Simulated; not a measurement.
# Na4Mg2Pb2, PBE: a self-consistent calculation at fixed positions

Program: an electronic-structure code (development build), plane waves with its own PAW datasets. The cell matches entry 4338303 of the Crystallography Open Database, at 1.018 times its volume per atom.

## Input

Lengths are in Å, energies in eV and positions fractional. Keys for the starting density, mixing and convergence are left out.

```yaml
crystal:
  lattice:
    - [5.139561, 0.0, 0.0]
    - [-2.569781, 4.450991, 0.0]
    - [0.0, 0.0, 10.229839]
  atoms:
    - { symbol: Na, position: [0.3333, 0.6667, 0.5808] }
    - { symbol: Na, position: [0.6666, 0.3333, 0.0808] }
    - { symbol: Na, position: [0.3333, 0.6667, 0.9192] }
    - { symbol: Na, position: [0.6667, 0.3334, 0.4192] }
    - { symbol: Mg, position: [0.0, 0.0, 0.25] }
    - { symbol: Mg, position: [0.0, 0.0, 0.75] }
    - { symbol: Pb, position: [0.3333, 0.6667, 0.25] }
    - { symbol: Pb, position: [0.6666, 0.3333, 0.75] }
kpoints:
  mp_grid: { grid: [4, 4, 2], shift: [0.0, 0.0, 0.0] }
magnetization:
  spin_polarized: false
scf:
  occupations: { method: cold, width: 0.2596 }
  lower_state_search: "off"
hamiltonian:
  pseudopotentials: { kind: paw }
  xc: pbe
basis:
  ecutwfc: 420
```

## Result

- Free energy: -33607.0655 eV per cell, -4200.8832 eV per atom (its zero depends on the PAW datasets)
- Energy extrapolated to zero smearing: -33607.0641 eV per cell
- Valence electrons: 84
- k-points at the start of the run: 20
- Spin: not polarised

Electrons near each atom are the smooth valence density's integral over a sphere (radii in Å: Na 1.40, Mg 1.40, Pb 1.40). The spheres may overlap, only waves up to 11 Å⁻¹ are summed, and the values aren't ionic charges.

| Atom | Electrons |
|---|---|
| Na 1 | 8.24 |
| Na 2 | 8.24 |
| Na 3 | 8.24 |
| Na 4 | 8.24 |
| Mg 5 | 8.81 |
| Mg 6 | 8.81 |
| Pb 7 | 12.15 |
| Pb 8 | 12.15 |

Long-wave Fourier components of the smooth valence density, as its integral over the cell times exp(-iG·r), in electrons:

| h k l | d, Å | Re | Im |
|---|---|---|---|
| 0 0 2 | 5.115 | -22.9 | 0.00 |
| 0 1 0 | 4.451 | -9.15 | 0.00 |
| 1 -1 0 | 4.451 | -9.16 | -0.01 |
| 1 0 0 | 4.451 | -9.16 | -0.01 |
| 0 1 1 | 4.081 | 4.60 | 0.00 |
| 0 1 -1 | 4.081 | -4.60 | 0.00 |
| 1 -1 1 | 4.081 | 4.60 | 0.00 |
| 1 -1 -1 | 4.081 | -4.60 | 0.00 |
| 1 0 1 | 4.081 | -4.60 | -0.01 |
| 1 0 -1 | 4.081 | 4.59 | 0.00 |
| 0 1 2 | 3.358 | -13.8 | 0.00 |
| 0 1 -2 | 3.358 | -13.8 | 0.00 |
| 1 -1 2 | 3.358 | -13.8 | 0.00 |
| 1 -1 -2 | 3.358 | -13.8 | 0.00 |

This state isn't known to be the ground state.
